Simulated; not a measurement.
# P4Sc4Pd2, r2SCAN with spin-orbit coupling: a self-consistent calculation at fixed positions

Program: an electronic-structure code (development build), plane waves with its own PAW datasets. The cell is a known structure type with other elements put in, then strained and with its atoms displaced. It was generated, and needn't be a real material.

## Input

Lengths are in Å, energies in eV and positions fractional. Keys for the starting density, mixing and convergence are left out.

```yaml
crystal:
  lattice:
    - [5.711107, -0.015629, 0.100821]
    - [2.872643, -6.177909, 0.151787]
    - [-0.093603, 0.086073, -5.088327]
  atoms:
    - { symbol: P, position: [0.27749, 0.771163, 0.758499] }
    - { symbol: P, position: [0.707929, 0.242135, 0.237682] }
    - { symbol: P, position: [0.047782, 0.222831, 0.23717] }
    - { symbol: P, position: [0.928166, 0.773745, 0.747305] }
    - { symbol: Sc, position: [0.418542, 0.176033, 0.776336] }
    - { symbol: Sc, position: [0.604325, 0.803552, 0.233488] }
    - { symbol: Pd, position: [0.013161, 0.9883, 0.985084] }
    - { symbol: Pd, position: [0.007612, 0.988767, 0.529833] }
    - { symbol: Sc, position: [0.689215, 0.586091, 0.74544] }
    - { symbol: Sc, position: [0.29318, 0.430464, 0.230646] }
kpoints:
  mp_grid: { grid: [4, 3, 4], shift: [0.0, 0.5, 0.0] }
magnetization:
  noncollinear: true
  spin_orbit: true
scf:
  occupations: { method: gaussian, width: 0.0764 }
hamiltonian:
  pseudopotentials: { kind: paw_fr }
  xc: r2scan
total_charge: -2
basis:
  ecutwfc: 500
```

## Result

- Free energy: -25522.0492 eV per cell, -2552.2049 eV per atom (its zero depends on the PAW datasets)
- Energy extrapolated to zero smearing: -25522.0354 eV per cell
- Valence electrons: 102
- k-points at the start of the run: 26
- Spin: spinor wavefunctions, with every site's spin moment under 0.01 μB

Electrons near each atom are the smooth valence density's integral over a sphere (radii in Å: P 1.39, Sc 1.40, Pd 1.40). The spheres may overlap, only waves up to 11 Å⁻¹ are summed, and the values aren't ionic charges.

| Atom | Electrons |
|---|---|
| P 1 | 6.87 |
| P 2 | 5.76 |
| P 3 | 5.93 |
| P 4 | 6.28 |
| Sc 5 | 9.59 |
| Sc 6 | 9.59 |
| Pd 7 | 18.92 |
| Pd 8 | 18.55 |
| Sc 9 | 10.30 |
| Sc 10 | 10.13 |

Long-wave Fourier components of the smooth valence density, as its integral over the cell times exp(-iG·r), in electrons:

| h k l | d, Å | Re | Im |
|---|---|---|---|
| 0 1 0 | 6.167 | 24.7 | 3.69 |
| 1 1 0 | 5.189 | 18.4 | 0.16 |
| 1 0 0 | 5.171 | 15.2 | -0.82 |
| 0 0 1 | 5.084 | 4.09 | 4.34 |
| 0 1 -1 | 3.988 | 5.46 | -6.57 |
| 0 1 1 | 3.861 | -4.47 | 4.03 |
| 1 1 -1 | 3.719 | -4.44 | -2.75 |
| 1 0 -1 | 3.660 | 1.02 | -4.20 |
| 1 0 1 | 3.592 | -4.30 | 0.80 |
| 1 1 1 | 3.550 | 1.83 | 4.13 |
| 1 2 0 | 3.344 | 33.7 | 1.23 |
| 1 -1 0 | 3.329 | 35.6 | -2.95 |
| 0 2 0 | 3.084 | 14.3 | 1.72 |
| 1 2 -1 | 2.857 | 25.1 | -3.86 |

A later search on this cell and these settings reached a lower state, so the state above isn't the ground state.
